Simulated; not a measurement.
# Ag2F6Rb2, a composed functional: a self-consistent calculation at fixed positions

Program: an electronic-structure code (development build), plane waves with its own PAW datasets. The cell is a slab in vacuum. It was generated, and needn't be a real material.

## Input

Lengths are in Å, energies in eV and positions fractional. Keys for the starting density, mixing and convergence are left out.

```yaml
crystal:
  lattice:
    - [6.21513, 0.0, 0.0]
    - [-0.406517, -6.047934, 0.0]
    - [0.0, 0.0, 16.770711]
  atoms:
    - { symbol: Ag, position: [0.620251, 0.394974, 0.058652] }
    - { symbol: Ag, position: [0.11977, 0.892096, 0.058358] }
    - { symbol: F, position: [0.872757, 0.649591, 0.063476] }
    - { symbol: F, position: [0.369798, 0.161598, 0.064502] }
    - { symbol: Rb, position: [0.606695, 0.880556, 0.185378] }
    - { symbol: Rb, position: [0.116053, 0.397788, 0.188242] }
    - { symbol: F, position: [0.612106, 0.385067, 0.182017] }
    - { symbol: F, position: [0.881737, 0.125289, 0.065752] }
    - { symbol: F, position: [0.09803, 0.877938, 0.198694] }
    - { symbol: F, position: [0.351314, 0.643028, 0.060095] }
kpoints:
  mp_grid: { grid: [3, 3, 1], shift: [0.0, 0.5, 0.0] }
magnetization:
  spin_polarized: false
scf:
  occupations: { method: methfessel_paxton, width: 0.2032 }
  lower_state_search: "off"
hamiltonian:
  pseudopotentials: { kind: paw }
  xc: { exchange: slater, correlation: pbe }
basis:
  ecutwfc: 420
```

## Result

- Free energy: -25771.6037 eV per cell, -2577.1604 eV per atom (its zero depends on the PAW datasets)
- Energy extrapolated to zero smearing: -25771.6057 eV per cell
- Valence electrons: 98
- k-points at the start of the run: 5
- Spin: not polarised

Electrons near each atom are the smooth valence density's integral over a sphere (radii in Å: Ag 1.40, F 0.96, Rb 1.40). The spheres may overlap, only waves up to 11 Å⁻¹ are summed, and the values aren't ionic charges.

| Atom | Electrons |
|---|---|
| Ag 1 | 17.99 |
| Ag 2 | 17.95 |
| F 3 | 6.62 |
| F 4 | 6.62 |
| Rb 5 | 7.42 |
| Rb 6 | 7.42 |
| F 7 | 6.61 |
| F 8 | 6.58 |
| F 9 | 6.58 |
| F 10 | 6.58 |

Long-wave Fourier components of the smooth valence density, as the integral over the cell of the density times exp(-iG·r), in electrons:

| h k l | d, Å | Re | Im |
|---|---|---|---|
| 0 0 1 | 16.771 | 72.5 | -53.2 |
| 0 0 2 | 8.385 | 24.4 | -64.3 |
| 1 0 0 | 6.201 | 1.26 | -0.82 |
| 0 1 0 | 6.048 | -0.68 | 1.32 |
| 1 0 1 | 5.816 | 0.11 | -1.30 |
| 1 0 -1 | 5.816 | 0.66 | 0.52 |
| 0 1 1 | 5.689 | 0.13 | 0.75 |
| 0 1 -1 | 5.689 | -1.62 | 0.15 |
| 0 0 3 | 5.590 | -0.30 | -43.2 |
| 1 0 2 | 4.986 | 0.00 | -0.30 |
| 1 0 -2 | 4.986 | -0.84 | -0.23 |
| 0 1 2 | 4.905 | -0.47 | 0.41 |
| 0 1 -2 | 4.905 | -0.33 | -1.34 |
| 1 -1 0 | 4.483 | 5.86 | -31.0 |

This state isn't known to be the ground state.
